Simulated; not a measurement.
# Mg4B8, PBE: a self-consistent calculation at fixed positions

Program: an electronic-structure code (development build), plane waves with its own PAW datasets. The cell is strained, with displaced atoms. It was generated, and needn't be a real material.

## Input

Lengths are in Å, energies in eV and positions fractional. Keys for the starting density, mixing and convergence are left out.

```yaml
crystal:
  lattice:
    - [2.976593, 5.229591, -0.003805]
    - [-3.028752, 5.259705, 0.00252]
    - [-0.003606, -0.000423, 3.427025]
  atoms:
    - { symbol: Mg, position: [0.968173, 0.036439, 0.021896] }
    - { symbol: Mg, position: [0.023859, 0.48917, 0.013813] }
    - { symbol: Mg, position: [0.486444, 0.012457, 0.933135] }
    - { symbol: Mg, position: [0.51354, 0.471632, 0.049689] }
    - { symbol: B, position: [0.145118, 0.176499, 0.548135] }
    - { symbol: B, position: [0.11475, 0.714078, 0.526] }
    - { symbol: B, position: [0.665834, 0.184494, 0.47695] }
    - { symbol: B, position: [0.658588, 0.69695, 0.424614] }
    - { symbol: B, position: [0.341386, 0.372206, 0.491967] }
    - { symbol: B, position: [0.321184, 0.820577, 0.529021] }
    - { symbol: B, position: [0.823986, 0.34474, 0.448101] }
    - { symbol: B, position: [0.842945, 0.843559, 0.477286] }
kpoints:
  mp_grid: { grid: [4, 4, 5], shift: [0.0, 0.5, 0.0] }
magnetization:
  spin_polarized: false
scf:
  occupations: { method: fermi_dirac }
  lower_state_search: "off"
hamiltonian:
  pseudopotentials: { kind: paw }
  xc: pbe
basis:
  ecutwfc: 420
```

## Result

- Free energy: -8940.3250 eV per cell, -745.0271 eV per atom (its zero depends on the PAW datasets)
- Energy extrapolated to zero smearing: -8940.2883 eV per cell
- Valence electrons: 64
- k-points at the start of the run: 40
- Spin: not polarised

Electrons near each atom are the smooth valence density's integral over a sphere (radii in Å: Mg 1.40, B 1.15). The spheres may overlap, only waves up to 11 Å⁻¹ are summed, and the values aren't ionic charges.

| Atom | Electrons |
|---|---|
| Mg 1 | 9.68 |
| Mg 2 | 9.50 |
| Mg 3 | 9.47 |
| Mg 4 | 9.77 |
| B 5 | 3.14 |
| B 6 | 3.70 |
| B 7 | 3.51 |
| B 8 | 3.16 |
| B 9 | 3.20 |
| B 10 | 3.18 |
| B 11 | 3.42 |
| B 12 | 3.65 |

Long-wave Fourier components of the smooth valence density, as its integral over the cell times exp(-iG·r), in electrons:

| h k l | d, Å | Re | Im |
|---|---|---|---|
| 1 1 0 | 5.245 | 1.23 | 1.82 |
| 0 1 0 | 5.234 | -0.04 | -4.12 |
| 1 0 0 | 5.189 | 0.64 | 1.02 |
| 0 0 1 | 3.427 | 15.5 | -1.82 |
| 1 2 0 | 3.035 | -0.31 | -3.83 |
| 2 1 0 | 3.009 | -0.02 | 3.27 |
| 1 -1 0 | 3.003 | -0.44 | 1.13 |
| 0 1 1 | 2.869 | -0.86 | 1.14 |
| 1 1 -1 | 2.869 | -0.74 | 5.49 |
| 1 1 1 | 2.869 | -0.42 | -4.93 |
| 0 1 -1 | 2.865 | -0.12 | -9.35 |
| 1 0 -1 | 2.862 | -2.32 | 1.85 |
| 1 0 1 | 2.857 | 2.61 | -1.68 |
| 2 2 0 | 2.622 | 21.8 | 0.55 |

This state isn't known to be the ground state.
